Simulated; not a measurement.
# O4I2Na2, PBE: a self-consistent calculation at fixed positions

Program: an electronic-structure code (development build), plane waves with its own PAW datasets. The cell is a known structure type with other elements put in, at an estimated volume. It was generated, and needn't be a real material.

## Input

Lengths are in Å, energies in eV and positions fractional. Keys for the starting density, mixing and convergence are left out.

```yaml
crystal:
  lattice:
    - [0.0, 5.039185, 0.0]
    - [5.039185, 0.0, 0.0]
    - [2.519593, 2.519593, -5.686667]
  atoms:
    - { symbol: O, position: [0.219, 0.219, 0.562] }
    - { symbol: O, position: [0.969, 0.469, 0.062] }
    - { symbol: O, position: [0.531, 0.031, 0.938] }
    - { symbol: O, position: [0.781, 0.781, 0.438] }
    - { symbol: I, position: [0.0, 0.0, 0.0] }
    - { symbol: I, position: [0.75, 0.25, 0.5] }
    - { symbol: Na, position: [0.5, 0.5, 0.0] }
    - { symbol: Na, position: [0.25, 0.75, 0.5] }
kpoints:
  mp_grid: { grid: [4, 4, 3], shift: [0.5, 0.5, 0.0] }
magnetization:
  spin_polarized: false
scf:
  occupations: { method: gaussian, width: 0.0464 }
  lower_state_search: "off"
hamiltonian:
  pseudopotentials: { kind: paw }
  xc: pbe
basis:
  ecutwfc: 420
```

## Result

- Free energy: -20260.9985 eV per cell, -2532.6248 eV per atom (its zero depends on the PAW datasets)
- Energy extrapolated to zero smearing: -20260.9951 eV per cell
- Valence electrons: 76
- k-points at the start of the run: 16
- Spin: not polarised

Electrons near each atom are the smooth valence density's integral over a sphere (radii in Å: O 0.95, I 1.40, Na 1.40). The spheres may overlap, only waves up to 11 Å⁻¹ are summed, and the values aren't ionic charges.

| Atom | Electrons |
|---|---|
| O 1 | 5.40 |
| O 2 | 5.40 |
| O 3 | 5.40 |
| O 4 | 5.40 |
| I 5 | 14.73 |
| I 6 | 14.73 |
| Na 7 | 8.22 |
| Na 8 | 8.22 |

Long-wave Fourier components of the smooth valence density, as its integral over the cell times exp(-iG·r), in electrons:

| h k l | d, Å | Re | Im |
|---|---|---|---|
| 0 1 0 | 4.607 | 7.54 | -7.54 |
| 1 0 0 | 4.607 | 7.54 | 7.54 |
| 0 1 1 | 4.607 | 7.54 | 7.54 |
| 1 0 1 | 4.607 | 7.54 | -7.54 |
| 0 1 -1 | 3.030 | -1.60 | -1.60 |
| 1 0 -1 | 3.030 | -1.60 | 1.60 |
| 0 1 2 | 3.030 | -1.60 | 1.60 |
| 1 0 2 | 3.030 | -1.60 | -1.60 |
| 1 1 0 | 3.019 | 16.9 | 0.00 |
| 1 1 2 | 3.019 | 16.9 | 0.00 |
| 1 -1 1 | 3.019 | 16.9 | 0.00 |
| 1 -1 -1 | 3.019 | 16.9 | 0.00 |
| 0 0 2 | 2.843 | 44.7 | 0.00 |
| 0 2 1 | 2.520 | 44.5 | 0.00 |

This state isn't known to be the ground state.
